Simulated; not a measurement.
# K2OsBr6, PBEsol: a self-consistent calculation at fixed positions

Program: an electronic-structure code (development build), plane waves with its own PAW datasets. The cell is strained, with displaced atoms. It was generated, and needn't be a real material.

## Input

Lengths are in Å, energies in eV and positions fractional. Keys for the starting density, mixing and convergence are left out.

```yaml
crystal:
  lattice:
    - [0.036745, 5.248409, 5.083047]
    - [5.161547, 0.02097, 5.098823]
    - [5.194536, 5.297174, -0.012019]
  atoms:
    - { symbol: K, position: [0.236196, 0.272376, 0.239279] }
    - { symbol: K, position: [0.759807, 0.76088, 0.731397] }
    - { symbol: Os, position: [0.993979, 0.995699, 0.008103] }
    - { symbol: Br, position: [0.749087, 0.253352, 0.256749] }
    - { symbol: Br, position: [0.242533, 0.756276, 0.237171] }
    - { symbol: Br, position: [0.249746, 0.747648, 0.757604] }
    - { symbol: Br, position: [0.751501, 0.228308, 0.758604] }
    - { symbol: Br, position: [0.259163, 0.227387, 0.756232] }
    - { symbol: Br, position: [0.759375, 0.743935, 0.257076] }
kpoints:
  mp_grid: { grid: [3, 3, 3], shift: [0.0, 0.0, 0.5] }
magnetization:
  spin_polarized: false
scf:
  occupations: { method: methfessel_paxton, width: 0.0828 }
  lower_state_search: "off"
hamiltonian:
  pseudopotentials: { kind: paw }
  xc: pbesol
basis:
  ecutwfc: 420
```

## Result

- Free energy: -30709.2555 eV per cell, -3412.1395 eV per atom (its zero depends on the PAW datasets)
- Energy extrapolated to zero smearing: -30709.2516 eV per cell
- Valence electrons: 76
- k-points at the start of the run: 14
- Spin: not polarised

Electrons near each atom are the smooth valence density's integral over a sphere (radii in Å: K 1.40, Os 1.40, Br 1.40). The spheres may overlap, only waves up to 11 Å⁻¹ are summed, and the values aren't ionic charges.

| Atom | Electrons |
|---|---|
| K 1 | 7.78 |
| K 2 | 7.78 |
| Os 3 | 14.59 |
| Br 4 | 6.03 |
| Br 5 | 6.07 |
| Br 6 | 6.04 |
| Br 7 | 6.04 |
| Br 8 | 6.06 |
| Br 9 | 6.08 |

Long-wave Fourier components of the smooth valence density, as its integral over the cell times exp(-iG·r), in electrons:

| h k l | d, Å | Re | Im |
|---|---|---|---|
| 0 0 1 | 6.007 | 14.0 | -0.69 |
| 1 1 1 | 5.989 | 14.0 | 0.19 |
| 0 1 0 | 5.957 | 14.4 | 0.51 |
| 1 0 0 | 5.933 | 15.0 | 0.52 |
| 1 0 1 | 5.262 | 9.40 | -3.48 |
| 0 1 1 | 5.159 | 9.17 | 1.51 |
| 1 1 0 | 5.097 | 9.18 | 2.50 |
| 1 1 2 | 3.709 | 14.6 | 0.27 |
| 0 1 -1 | 3.671 | 14.4 | -2.45 |
| 1 -1 0 | 3.659 | 14.3 | 0.55 |
| 2 1 1 | 3.651 | 14.5 | 0.16 |
| 1 2 1 | 3.627 | 14.4 | -0.07 |
| 1 0 -1 | 3.624 | 14.3 | -0.18 |
| 1 0 2 | 3.174 | 8.21 | -0.72 |

This state isn't known to be the ground state.
